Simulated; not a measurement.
# Mg2Zn2Ag4, r2SCAN: a self-consistent calculation at fixed positions

Program: an electronic-structure code (development build), plane waves with its own PAW datasets. The cell is strained, with displaced atoms. It was generated, and needn't be a real material.

## Input

Lengths are in Å, energies in eV and positions fractional. Keys for the starting density, mixing and convergence are left out.

```yaml
crystal:
  lattice:
    - [-3.293366, 0.00945, 3.237645]
    - [3.289998, 0.010673, 3.234277]
    - [0.001223, 6.496972, 0.020123]
  atoms:
    - { symbol: Mg, position: [0.009401, 0.000145, 0.994843] }
    - { symbol: Mg, position: [0.477858, 0.509741, 0.515671] }
    - { symbol: Zn, position: [0.007543, 0.007473, 0.500057] }
    - { symbol: Zn, position: [0.504466, 0.496097, 0.011202] }
    - { symbol: Ag, position: [0.007495, 0.495231, 0.22771] }
    - { symbol: Ag, position: [0.492794, 0.023923, 0.758159] }
    - { symbol: Ag, position: [0.962803, 0.48789, 0.737439] }
    - { symbol: Ag, position: [0.521252, 0.02204, 0.247389] }
kpoints:
  mp_grid: { grid: [4, 4, 3], shift: [0.0, 0.5, 0.5] }
magnetization:
  spin_polarized: false
scf:
  occupations: { method: gaussian, width: 0.1877 }
  lower_state_search: "off"
hamiltonian:
  pseudopotentials: { kind: paw }
  xc: r2scan
basis:
  ecutwfc: 500
```

## Result

- Free energy: -40920.8224 eV per cell, -5115.1028 eV per atom (its zero depends on the PAW datasets)
- Energy extrapolated to zero smearing: -40920.8055 eV per cell
- Valence electrons: 120
- k-points at the start of the run: 24
- Spin: not polarised

Electrons near each atom are the smooth valence density's integral over a sphere (radii in Å: Mg 1.40, Zn 1.40, Ag 1.40). The spheres may overlap, only waves up to 11 Å⁻¹ are summed, and the values aren't ionic charges.

| Atom | Electrons |
|---|---|
| Mg 1 | 9.01 |
| Mg 2 | 8.98 |
| Zn 3 | 11.12 |
| Zn 4 | 11.19 |
| Ag 5 | 18.13 |
| Ag 6 | 18.15 |
| Ag 7 | 18.14 |
| Ag 8 | 18.12 |

Long-wave Fourier components of the smooth valence density, as its integral over the cell times exp(-iG·r), in electrons:

| h k l | d, Å | Re | Im |
|---|---|---|---|
| 0 0 1 | 6.497 | 2.23 | 0.51 |
| 1 0 0 | 4.618 | -0.23 | 2.46 |
| 0 1 0 | 4.613 | -0.26 | -6.46 |
| 1 0 1 | 3.771 | -4.75 | 0.74 |
| 0 1 1 | 3.770 | -2.49 | -0.34 |
| 1 0 -1 | 3.756 | -2.14 | 1.18 |
| 0 1 -1 | 3.753 | -4.04 | -0.43 |
| 1 -1 0 | 3.292 | -21.1 | -3.20 |
| 0 0 2 | 3.248 | -20.6 | -7.10 |
| 1 1 0 | 3.236 | -19.9 | 0.42 |
| 1 -1 -1 | 2.937 | -6.58 | -2.67 |
| 1 -1 1 | 2.936 | 3.65 | -1.45 |
| 1 1 1 | 2.904 | 4.40 | 0.71 |
| 1 1 -1 | 2.889 | -7.50 | -0.22 |

This state isn't known to be the ground state.
